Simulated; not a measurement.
# I2O8Rb2, r2SCAN: a self-consistent calculation at fixed positions

Program: an electronic-structure code (development build), plane waves with its own PAW datasets. The cell is a known structure type with other elements put in, at an estimated volume, with no exact symmetry. It was generated, and needn't be a real material.

## Input

Lengths are in Å, energies in eV and positions fractional. Keys for the starting density, mixing and convergence are left out.

```yaml
crystal:
  lattice:
    - [0.07774628, 6.02021759, -0.01425505]
    - [5.71795826, 0.07774628, -0.12222716]
    - [3.0324909, 3.06468421, -6.69933734]
  atoms:
    - { symbol: I, position: [0.882047, 0.615767, 0.751034] }
    - { symbol: I, position: [0.135156, 0.377243, 0.251212] }
    - { symbol: O, position: [0.253221, 0.189326, 0.401092] }
    - { symbol: O, position: [0.675154, 0.325175, 0.899] }
    - { symbol: O, position: [0.837221, 0.428376, 0.395985] }
    - { symbol: O, position: [0.930129, 0.768454, 0.905333] }
    - { symbol: O, position: [0.735056, 0.82554, 0.594732] }
    - { symbol: O, position: [0.311198, 0.666893, 0.095759] }
    - { symbol: O, position: [0.170945, 0.583242, 0.59674] }
    - { symbol: O, position: [0.08426, 0.237887, 0.095867] }
    - { symbol: Rb, position: [0.374309, 0.111967, 0.756787] }
    - { symbol: Rb, position: [0.632142, 0.886556, 0.251619] }
kpoints:
  mp_grid: { grid: [4, 4, 3], shift: [0.5, 0.0, 0.5] }
magnetization:
  spin_polarized: false
scf:
  occupations: { method: fermi_dirac }
  lower_state_search: "off"
hamiltonian:
  pseudopotentials: { kind: paw }
  xc: r2scan
basis:
  ecutwfc: 500
```

## Result

- Free energy: -26147.7022 eV per cell, -2178.9752 eV per atom (its zero depends on the PAW datasets)
- Energy extrapolated to zero smearing: -26147.7022 eV per cell
- Valence electrons: 100
- k-points at the start of the run: 24
- Spin: not polarised

Electrons near each atom are the smooth valence density's integral over a sphere (radii in Å: I 1.40, O 0.95, Rb 1.40). The spheres may overlap, only waves up to 11 Å⁻¹ are summed, and the values aren't ionic charges.

| Atom | Electrons |
|---|---|
| I 1 | 16.51 |
| I 2 | 17.36 |
| O 3 | 5.93 |
| O 4 | 5.76 |
| O 5 | 5.72 |
| O 6 | 5.62 |
| O 7 | 5.67 |
| O 8 | 5.88 |
| O 9 | 5.76 |
| O 10 | 5.68 |
| Rb 11 | 7.47 |
| Rb 12 | 7.47 |

Long-wave Fourier components of the smooth valence density, as the integral over the cell of the density times exp(-iG·r), in electrons:

| h k l | d, Å | Re | Im |
|---|---|---|---|
| 0 0 1 | 6.627 | 0.39 | -0.23 |
| 1 0 1 | 5.488 | -18.9 | -0.51 |
| 1 0 0 | 5.472 | 20.0 | -1.61 |
| 0 1 1 | 5.327 | -18.3 | 0.00 |
| 0 1 0 | 5.169 | -18.9 | -0.38 |
| 1 1 1 | 4.199 | 2.22 | 1.54 |
| 1 -1 0 | 4.090 | -1.43 | 0.49 |
| 1 1 2 | 3.602 | 35.7 | -0.79 |
| 1 0 2 | 3.568 | -16.7 | 0.26 |
| 0 1 2 | 3.567 | 18.0 | 0.91 |
| 1 0 -1 | 3.555 | 16.9 | -0.55 |
| 1 -1 -1 | 3.523 | -36.0 | 1.08 |
| 1 1 0 | 3.495 | -35.0 | 1.82 |
| 1 -1 1 | 3.439 | 33.8 | -3.26 |

This state isn't known to be the ground state.
